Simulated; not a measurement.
# Fe2K2S3O16, a composed functional: a self-consistent calculation at fixed positions

Program: an electronic-structure code (development build), plane waves with its own PAW datasets. The cell is a crystal's, with a point defect. It was generated, and needn't be a real material.

## Input

Lengths are in Å, energies in eV and positions fractional. Keys for the starting density, mixing and convergence are left out.

```yaml
crystal:
  lattice:
    - [4.249102, 7.930925, -0.026935]
    - [4.081459, -2.555238, 0.066482]
    - [-3.567672, -2.60576, -8.042535]
  atoms:
    - { symbol: Fe, position: [0.995493, 0.005535, 0.996414] }
    - { symbol: Fe, position: [0.490566, 0.519697, 0.980704] }
    - { symbol: K, position: [0.721008, 0.71656, 0.502588] }
    - { symbol: K, position: [0.252448, 0.257707, 0.499098] }
    - { symbol: S, position: [0.085037, 0.463298, 0.81456] }
    - { symbol: S, position: [0.591881, 0.957519, 0.805729] }
    - { symbol: S, position: [0.918253, 0.530997, 0.200567] }
    - { symbol: O, position: [0.093311, 0.343432, 0.945702] }
    - { symbol: O, position: [0.589734, 0.832532, 0.919027] }
    - { symbol: O, position: [0.388619, 0.176004, 0.058941] }
    - { symbol: O, position: [0.906497, 0.653532, 0.071025] }
    - { symbol: O, position: [0.992586, 0.279066, 0.651862] }
    - { symbol: O, position: [0.477574, 0.825359, 0.633678] }
    - { symbol: O, position: [0.541104, 0.243503, 0.375948] }
    - { symbol: O, position: [0.045655, 0.716348, 0.377673] }
    - { symbol: O, position: [0.269303, 0.528433, 0.828881] }
    - { symbol: O, position: [0.759349, 0.98647, 0.820432] }
    - { symbol: O, position: [0.47074, 0.749092, 0.180817] }
    - { symbol: O, position: [0.967441, 0.2397, 0.182445] }
    - { symbol: O, position: [0.227778, 0.998906, 0.167414] }
    - { symbol: O, position: [0.727809, 0.480867, 0.165026] }
    - { symbol: O, position: [0.034775, 0.722957, 0.821301] }
    - { symbol: O, position: [0.534084, 0.208621, 0.81397] }
kpoints:
  mp_grid: { grid: [3, 4, 3], shift: [0.5, 0.0, 0.5] }
magnetization:
  spin_polarized: false
scf:
  occupations: { method: cold, width: 0.0102 }
  lower_state_search: "off"
hamiltonian:
  pseudopotentials: { kind: paw }
  xc: { exchange: r2scan, correlation: pbe }
total_charge: -1
basis:
  ecutwfc: 500
```

## Result

- Free energy: -23841.6449 eV per cell, -1036.5933 eV per atom (its zero depends on the PAW datasets)
- Energy extrapolated to zero smearing: -23841.6447 eV per cell
- Valence electrons: 165
- k-points at the start of the run: 19
- Spin: not polarised

Electrons near each atom are the smooth valence density's integral over a sphere (radii in Å: Fe 1.40, K 1.40, S 1.32, O 0.95). The spheres may overlap, only waves up to 11 Å⁻¹ are summed, and the values aren't ionic charges.

| Atom | Electrons |
|---|---|
| Fe 1 | 15.71 |
| Fe 2 | 15.71 |
| K 3 | 7.84 |
| K 4 | 7.81 |
| S 5 | 10.94 |
| S 6 | 12.29 |
| S 7 | 9.61 |
| O 8 | 6.10 |
| O 9 | 6.31 |
| O 10 | 5.21 |
| O 11 | 6.12 |
| O 12 | 6.04 |
| O 13 | 6.04 |
| O 14 | 5.23 |
| O 15 | 5.81 |
| O 16 | 5.87 |
| O 17 | 6.08 |
| O 18 | 5.25 |
| O 19 | 5.98 |
| O 20 | 5.29 |
| O 21 | 5.83 |
| O 22 | 6.19 |
| O 23 | 6.22 |

Long-wave Fourier components of the smooth valence density, as its integral over the cell times exp(-iG·r), in electrons:

| h k l | d, Å | Re | Im |
|---|---|---|---|
| 0 0 1 | 8.028 | 45.3 | 8.17 |
| 1 0 0 | 8.001 | 2.86 | 0.87 |
| 1 0 -1 | 7.666 | 2.34 | 6.56 |
| 1 0 1 | 4.700 | 5.06 | -5.87 |
| 0 1 0 | 4.659 | -4.91 | 2.15 |
| 0 1 -1 | 4.540 | 0.67 | -3.63 |
| 1 0 -2 | 4.497 | -4.38 | 1.37 |
| 2 0 -1 | 4.483 | 17.6 | 0.39 |
| 1 -1 0 | 4.360 | 19.5 | 7.08 |
| 1 1 -1 | 4.114 | 41.0 | 6.64 |
| 0 0 2 | 4.014 | 17.1 | 5.95 |
| 2 0 0 | 4.000 | 42.8 | -7.39 |
| 1 -1 -1 | 3.861 | 43.7 | 8.34 |
| 2 0 -2 | 3.833 | -17.3 | -1.94 |

This state isn't known to be the ground state.
